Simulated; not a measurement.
# Br6GeNa2, a composed functional: a self-consistent calculation at fixed positions

Program: an electronic-structure code (development build), plane waves with its own PAW datasets. The cell is a known structure type with other elements put in, at an estimated volume. It was generated, and needn't be a real material.

## Input

Lengths are in Å, energies in eV and positions fractional. Keys for the starting density, mixing and convergence are left out.

```yaml
crystal:
  lattice:
    - [0.0, 4.920672, 4.920672]
    - [4.920672, 0.0, 4.920672]
    - [4.920672, 4.920672, 0.0]
  atoms:
    - { symbol: Br, position: [0.74535, 0.25465, 0.25465] }
    - { symbol: Br, position: [0.25465, 0.74535, 0.25465] }
    - { symbol: Br, position: [0.25465, 0.74535, 0.74535] }
    - { symbol: Br, position: [0.74535, 0.25465, 0.74535] }
    - { symbol: Br, position: [0.25465, 0.25465, 0.74535] }
    - { symbol: Br, position: [0.74535, 0.74535, 0.25465] }
    - { symbol: Ge, position: [0.5, 0.5, 0.5] }
    - { symbol: Na, position: [0.25, 0.25, 0.25] }
    - { symbol: Na, position: [0.75, 0.75, 0.75] }
kpoints:
  mp_grid: { grid: [2, 2, 2], shift: [0, 0, 0] }
magnetization:
  spin_polarized: false
scf:
  occupations: { method: fermi_dirac, width: 0.0325 }
hamiltonian:
  pseudopotentials: { kind: paw }
  xc:
    exchange: pbe
    correlation: pbe
    exx: { coeff: 0.291, omega: 0.124 }
total_charge: 2
basis:
  ecutwfc: 420
```

## Result

The hybrid ran on the mesh above. Its free energy and density were then corrected to a 3×3×3 mesh, by adding the change that a PBE run showed between the two meshes.

- Free energy: -23994.1937 eV per cell, -2666.0215 eV per atom (its zero depends on the PAW datasets)
- Valence electrons: 72
- k-points at the start of the run: 3
- Spin: not polarised

Electrons near each atom are the smooth valence density's integral over a sphere (radii in Å: Br 1.40, Ge 1.40, Na 1.40). The spheres may overlap, only waves up to 11 Å⁻¹ are summed, and the values aren't ionic charges.

| Atom | Electrons |
|---|---|
| Br 1 | 5.95 |
| Br 2 | 5.95 |
| Br 3 | 5.95 |
| Br 4 | 5.95 |
| Br 5 | 5.95 |
| Br 6 | 5.95 |
| Ge 7 | 13.07 |
| Na 8 | 8.08 |
| Na 9 | 8.08 |

Long-wave Fourier components of the smooth valence density, as its integral over the cell times exp(-iG·r), in electrons:

| h k l | d, Å | Re | Im |
|---|---|---|---|
| 0 0 1 | 5.682 | -13.2 | 0.00 |
| 0 1 0 | 5.682 | -13.2 | 0.00 |
| 1 0 0 | 5.682 | -13.2 | 0.00 |
| 1 1 1 | 5.682 | -13.2 | 0.00 |
| 0 1 1 | 4.921 | 6.25 | 0.00 |
| 1 0 1 | 4.921 | 6.25 | 0.00 |
| 1 1 0 | 4.921 | 6.25 | 0.00 |
| 0 1 -1 | 3.479 | 17.0 | 0.00 |
| 1 0 -1 | 3.479 | 17.0 | 0.00 |
| 1 1 2 | 3.479 | 17.0 | 0.00 |
| 1 2 1 | 3.479 | 17.0 | 0.00 |
| 1 -1 0 | 3.479 | 17.0 | 0.00 |
| 2 1 1 | 3.479 | 17.0 | 0.00 |
| 0 1 2 | 2.967 | -9.30 | 0.00 |

This state isn't known to be the ground state.
